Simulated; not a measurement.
# Ag2Hg2As2S6, a composed functional: a self-consistent calculation at fixed positions

Program: an electronic-structure code (development build), plane waves with its own PAW datasets. The cell is strained, with displaced atoms. It was generated, and needn't be a real material.

## Input

Lengths are in Å, energies in eV and positions fractional. Keys for the starting density, mixing and convergence are left out.

```yaml
crystal:
  lattice:
    - [-7.985037, 0.086913, 0.007183]
    - [-1.39771, -5.751356, 3.086247]
    - [-1.524562, 5.790312, 3.099778]
  atoms:
    - { symbol: Ag, position: [0.750119, 0.969531, 0.026118] }
    - { symbol: Ag, position: [0.249056, 0.024141, 0.978951] }
    - { symbol: Hg, position: [0.213213, 0.706351, 0.33937] }
    - { symbol: Hg, position: [0.7083, 0.346325, 0.713073] }
    - { symbol: As, position: [0.71497, 0.666305, 0.365971] }
    - { symbol: As, position: [0.211641, 0.376189, 0.665355] }
    - { symbol: S, position: [0.569307, 0.434671, 0.450599] }
    - { symbol: S, position: [0.077517, 0.433843, 0.419502] }
    - { symbol: S, position: [0.012882, 0.188422, 0.757192] }
    - { symbol: S, position: [0.514457, 0.76018, 0.192852] }
    - { symbol: S, position: [0.566041, 0.024462, 0.767731] }
    - { symbol: S, position: [0.062372, 0.765583, 0.02306] }
kpoints:
  mp_grid: { grid: [3, 4, 4], shift: [0.0, 0.0, 0.0] }
magnetization:
  spin_polarized: false
scf:
  occupations: { method: methfessel_paxton, width: 0.2963 }
  lower_state_search: "off"
hamiltonian:
  pseudopotentials: { kind: paw }
  xc: { exchange: rpw86, correlation: pbe }
basis:
  ecutwfc: 420
```

## Result

- Free energy: -58339.3835 eV per cell, -4861.6153 eV per atom (its zero depends on the PAW datasets)
- Energy extrapolated to zero smearing: -58339.3840 eV per cell
- Valence electrons: 144
- k-points at the start of the run: 26
- Spin: not polarised

Electrons near each atom are the smooth valence density's integral over a sphere (radii in Å: Ag 1.40, Hg 1.40, As 1.40, S 1.32). The spheres may overlap, only waves up to 11 Å⁻¹ are summed, and the values aren't ionic charges.

| Atom | Electrons |
|---|---|
| Ag 1 | 17.90 |
| Ag 2 | 17.93 |
| Hg 3 | 18.50 |
| Hg 4 | 18.49 |
| As 5 | 13.94 |
| As 6 | 13.97 |
| S 7 | 5.28 |
| S 8 | 5.30 |
| S 9 | 5.24 |
| S 10 | 5.27 |
| S 11 | 5.27 |
| S 12 | 5.30 |

Long-wave Fourier components of the smooth valence density, as the integral over the cell of the density times exp(-iG·r), in electrons:

| h k l | d, Å | Re | Im |
|---|---|---|---|
| 1 0 0 | 7.216 | -0.22 | -0.14 |
| 0 1 -1 | 5.770 | 1.86 | 1.41 |
| 1 0 1 | 5.490 | -4.60 | 2.15 |
| 0 0 1 | 5.455 | 3.12 | 3.73 |
| 0 1 0 | 5.445 | 1.28 | 5.65 |
| 1 1 0 | 5.407 | 3.85 | -1.81 |
| 1 -1 1 | 4.548 | 7.84 | -4.34 |
| 1 1 -1 | 4.466 | -6.95 | 1.72 |
| 2 0 1 | 3.749 | -4.20 | 11.7 |
| 1 -1 0 | 3.736 | -5.04 | -0.04 |
| 1 0 -1 | 3.716 | 6.71 | 1.25 |
| 2 1 0 | 3.699 | -4.65 | 9.90 |
| 2 0 0 | 3.608 | -57.6 | -34.8 |
| 1 1 1 | 3.421 | -0.50 | 0.64 |

This state isn't known to be the ground state.
